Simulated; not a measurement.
# K2Cu2O4, r2SCAN +U: a self-consistent calculation at fixed positions

Program: an electronic-structure code (development build), plane waves with its own PAW datasets. The cell matches entry 1527505 of the Crystallography Open Database, at 0.974 times its volume per atom.

## Input

Lengths are in Å, energies in eV and positions fractional. Keys for the starting density, mixing and convergence are left out.

```yaml
crystal:
  lattice:
    - [2.16604978, 5.82404689, 0.0]
    - [2.16604978, -5.82404689, 0.0]
    - [0.0, 0.0, -5.37299304]
  atoms:
    - { symbol: K, position: [0.3, 0.7, 0.75] }
    - { symbol: K, position: [0.7, 0.3, 0.25] }
    - { symbol: Cu, position: [0.0, 0.0, 0.75] }
    - { symbol: Cu, position: [0.0, 0.0, 0.25] }
    - { symbol: O, position: [0.106, 0.894, 0.0] }
    - { symbol: O, position: [0.894, 0.106, 0.5] }
    - { symbol: O, position: [0.894, 0.106, 0.0] }
    - { symbol: O, position: [0.106, 0.894, 0.5] }
kpoints:
  mp_grid: { grid: [5, 5, 4], shift: [0.5, 0.5, 0.5] }
magnetization:
  spin_polarized: true
scf:
  occupations: { method: fermi_dirac }
hamiltonian:
  pseudopotentials: { kind: paw }
  xc: r2scan
  hubbard:
    projectors: all-electron-ortho-atomic
    sites: [{ species: Cu, l: d, u_eff: 1.25 }]
basis:
  ecutwfc: 500
```

## Result

- Free energy: -18619.9154 eV per cell, -2327.4894 eV per atom (its zero depends on the PAW datasets)
- Energy extrapolated to zero smearing: -18619.9151 eV per cell
- Valence electrons: 80
- k-points at the start of the run: 18
- Spin: collinear, with every site's spin moment under 0.01 μB

Electrons near each atom are the smooth valence density's integral over a sphere (radii in Å: K 1.40, Cu 1.40, O 0.95). The spheres may overlap, only waves up to 11 Å⁻¹ are summed, and the values aren't ionic charges.

| Atom | Electrons |
|---|---|
| K 1 | 7.88 |
| K 2 | 7.88 |
| Cu 3 | 19.92 |
| Cu 4 | 19.92 |
| O 5 | 5.66 |
| O 6 | 5.66 |
| O 7 | 5.66 |
| O 8 | 5.66 |

Long-wave Fourier components of the smooth valence density, as its integral over the cell times exp(-iG·r), in electrons:

| h k l | d, Å | Re | Im |
|---|---|---|---|
| 1 -1 0 | 5.824 | 28.1 | 0.00 |
| 0 1 0 | 4.060 | 44.6 | 0.00 |
| 1 0 0 | 4.060 | 44.6 | 0.00 |
| 1 -1 1 | 3.949 | -7.32 | 0.00 |
| 1 -1 -1 | 3.949 | 7.32 | 0.00 |
| 0 1 1 | 3.239 | -10.3 | 0.00 |
| 0 1 -1 | 3.239 | 10.3 | 0.00 |
| 1 0 1 | 3.239 | 10.3 | 0.00 |
| 1 0 -1 | 3.239 | -10.3 | 0.00 |
| 2 -2 0 | 2.912 | 15.5 | 0.00 |
| 1 -2 0 | 2.891 | 28.8 | 0.00 |
| 2 -1 0 | 2.891 | 28.8 | 0.00 |
| 0 0 2 | 2.687 | -19.6 | 0.00 |
| 2 -2 1 | 2.560 | 8.20 | 0.00 |

This state isn't known to be the ground state.
